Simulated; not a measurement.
# SrO6GeTe, PBE: a self-consistent calculation at fixed positions

Program: an electronic-structure code (development build), plane waves with its own PAW datasets. The cell is strained, with displaced atoms. It was generated, and needn't be a real material.

## Input

Lengths are in Å, energies in eV and positions fractional. Keys for the starting density, mixing and convergence are left out.

```yaml
crystal:
  lattice:
    - [2.578428, 4.15977, -0.115123]
    - [-2.468063, 4.096051, -0.116505]
    - [0.001474, -0.142661, 5.412049]
  atoms:
    - { symbol: Sr, position: [0.993243, 0.999215, 0.992412] }
    - { symbol: O, position: [0.354647, 0.636097, 0.300517] }
    - { symbol: O, position: [0.008118, 0.40187, 0.318433] }
    - { symbol: O, position: [0.652157, 0.990549, 0.324519] }
    - { symbol: O, position: [0.944375, 0.670551, 0.693037] }
    - { symbol: O, position: [0.623975, 0.397838, 0.672524] }
    - { symbol: O, position: [0.367148, 0.002866, 0.67842] }
    - { symbol: Ge, position: [0.672394, 0.651329, 0.49864] }
    - { symbol: Te, position: [0.29814, 0.348645, 0.501264] }
kpoints:
  mp_grid: { grid: [4, 4, 4], shift: [0.0, 0.5, 0.0] }
magnetization:
  spin_polarized: false
scf:
  occupations: { method: fermi_dirac, width: 0.0394 }
  lower_state_search: "off"
hamiltonian:
  pseudopotentials: { kind: paw }
  xc: pbe
basis:
  ecutwfc: 420
```

## Result

- Free energy: -18220.5276 eV per cell, -2024.5031 eV per atom (its zero depends on the PAW datasets)
- Energy extrapolated to zero smearing: -18220.5276 eV per cell
- Valence electrons: 76
- k-points at the start of the run: 32
- Spin: not polarised

Electrons near each atom are the smooth valence density's integral over a sphere (radii in Å: Sr 1.40, O 0.95, Ge 1.40, Te 1.40). The spheres may overlap, only waves up to 11 Å⁻¹ are summed, and the values aren't ionic charges.

| Atom | Electrons |
|---|---|
| Sr 1 | 8.09 |
| O 2 | 5.83 |
| O 3 | 6.15 |
| O 4 | 5.77 |
| O 5 | 5.93 |
| O 6 | 5.95 |
| O 7 | 5.86 |
| Ge 8 | 15.93 |
| Te 9 | 16.28 |

Long-wave Fourier components of the smooth valence density, as the integral over the cell of the density times exp(-iG·r), in electrons:

| h k l | d, Å | Re | Im |
|---|---|---|---|
| 0 0 1 | 5.406 | -31.0 | 0.14 |
| 1 0 0 | 4.354 | -5.54 | 0.54 |
| 0 1 0 | 4.254 | -10.5 | 2.35 |
| 1 1 0 | 4.122 | -10.2 | 0.10 |
| 1 0 -1 | 3.437 | 16.3 | 0.30 |
| 0 1 -1 | 3.392 | 18.0 | -1.52 |
| 1 1 -1 | 3.368 | 15.8 | 1.38 |
| 1 0 1 | 3.347 | 12.9 | -0.73 |
| 0 1 1 | 3.296 | 17.6 | 1.01 |
| 1 1 1 | 3.195 | 19.0 | 1.24 |
| 0 0 2 | 2.703 | 4.61 | -0.05 |
| 1 -1 0 | 2.523 | 11.1 | 0.32 |
| 2 1 0 | 2.440 | 6.12 | 2.62 |
| 1 2 0 | 2.388 | 8.51 | 2.47 |

This state isn't known to be the ground state.
